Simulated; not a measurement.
# Se4Na4K4, r2SCAN: a self-consistent calculation at fixed positions

Program: an electronic-structure code (development build), plane waves with its own PAW datasets. The cell is a known structure type with other elements put in, at an estimated volume, with no exact symmetry. It was generated, and needn't be a real material.

## Input

Lengths are in Å, energies in eV and positions fractional. Keys for the starting density, mixing and convergence are left out.

```yaml
crystal:
  lattice:
    - [7.95964979, -0.27012086, -0.18620468]
    - [-0.16137556, 5.01643661, 0.13119516]
    - [-0.19978403, 0.23561768, 8.80425209]
  atoms:
    - { symbol: Se, position: [0.241041, 0.223427, 0.39995] }
    - { symbol: Se, position: [0.288914, 0.7351, 0.873474] }
    - { symbol: Se, position: [0.717321, 0.26216, 0.102809] }
    - { symbol: Se, position: [0.780258, 0.744643, 0.624631] }
    - { symbol: Na, position: [0.333369, 0.235359, 0.055923] }
    - { symbol: Na, position: [0.144966, 0.738144, 0.560635] }
    - { symbol: Na, position: [0.876981, 0.237402, 0.431196] }
    - { symbol: Na, position: [0.618741, 0.75749, 0.942754] }
    - { symbol: K, position: [0.488651, 0.241956, 0.696453] }
    - { symbol: K, position: [0.036972, 0.8004, 0.228167] }
    - { symbol: K, position: [0.995907, 0.210936, 0.82319] }
    - { symbol: K, position: [0.474483, 0.727965, 0.313825] }
kpoints:
  mp_grid: { grid: [3, 4, 2], shift: [0.0, 0.0, 0.0] }
magnetization:
  spin_polarized: false
scf:
  occupations: { method: fermi_dirac }
  lower_state_search: "off"
hamiltonian:
  pseudopotentials: { kind: paw }
  xc: r2scan
basis:
  ecutwfc: 500
```

## Result

- Free energy: -34051.4934 eV per cell, -2837.6245 eV per atom (its zero depends on the PAW datasets)
- Energy extrapolated to zero smearing: -34051.4934 eV per cell
- Valence electrons: 136
- k-points at the start of the run: 14
- Spin: not polarised

Electrons near each atom are the smooth valence density's integral over a sphere (radii in Å: Se 1.40, Na 1.40, K 1.40). The spheres may overlap, only waves up to 11 Å⁻¹ are summed, and the values aren't ionic charges.

| Atom | Electrons |
|---|---|
| Se 1 | 15.09 |
| Se 2 | 15.05 |
| Se 3 | 14.99 |
| Se 4 | 14.98 |
| Na 5 | 8.25 |
| Na 6 | 8.28 |
| Na 7 | 8.24 |
| Na 8 | 8.32 |
| K 9 | 7.84 |
| K 10 | 7.85 |
| K 11 | 7.83 |
| K 12 | 7.84 |

Long-wave Fourier components of the smooth valence density, as the integral over the cell of the density times exp(-iG·r), in electrons:

| h k l | d, Å | Re | Im |
|---|---|---|---|
| 0 0 1 | 8.789 | -1.08 | 2.68 |
| 1 0 0 | 7.941 | -2.41 | -5.80 |
| 1 0 -1 | 6.024 | -15.1 | 4.24 |
| 1 0 1 | 5.769 | -18.9 | 1.73 |
| 0 1 0 | 5.003 | 3.82 | -0.01 |
| 0 1 1 | 4.446 | -23.2 | -4.55 |
| 0 0 2 | 4.394 | 9.44 | 4.59 |
| 1 -1 0 | 4.361 | 2.72 | -0.84 |
| 0 1 -1 | 4.256 | 20.9 | -0.64 |
| 1 1 0 | 4.115 | 5.35 | -3.60 |
| 1 -1 -1 | 4.017 | -13.7 | 4.42 |
| 2 0 0 | 3.971 | -28.8 | 3.88 |
| 1 0 -2 | 3.918 | -35.0 | 0.02 |
| 1 -1 1 | 3.805 | -20.0 | 4.90 |

This state isn't known to be the ground state.
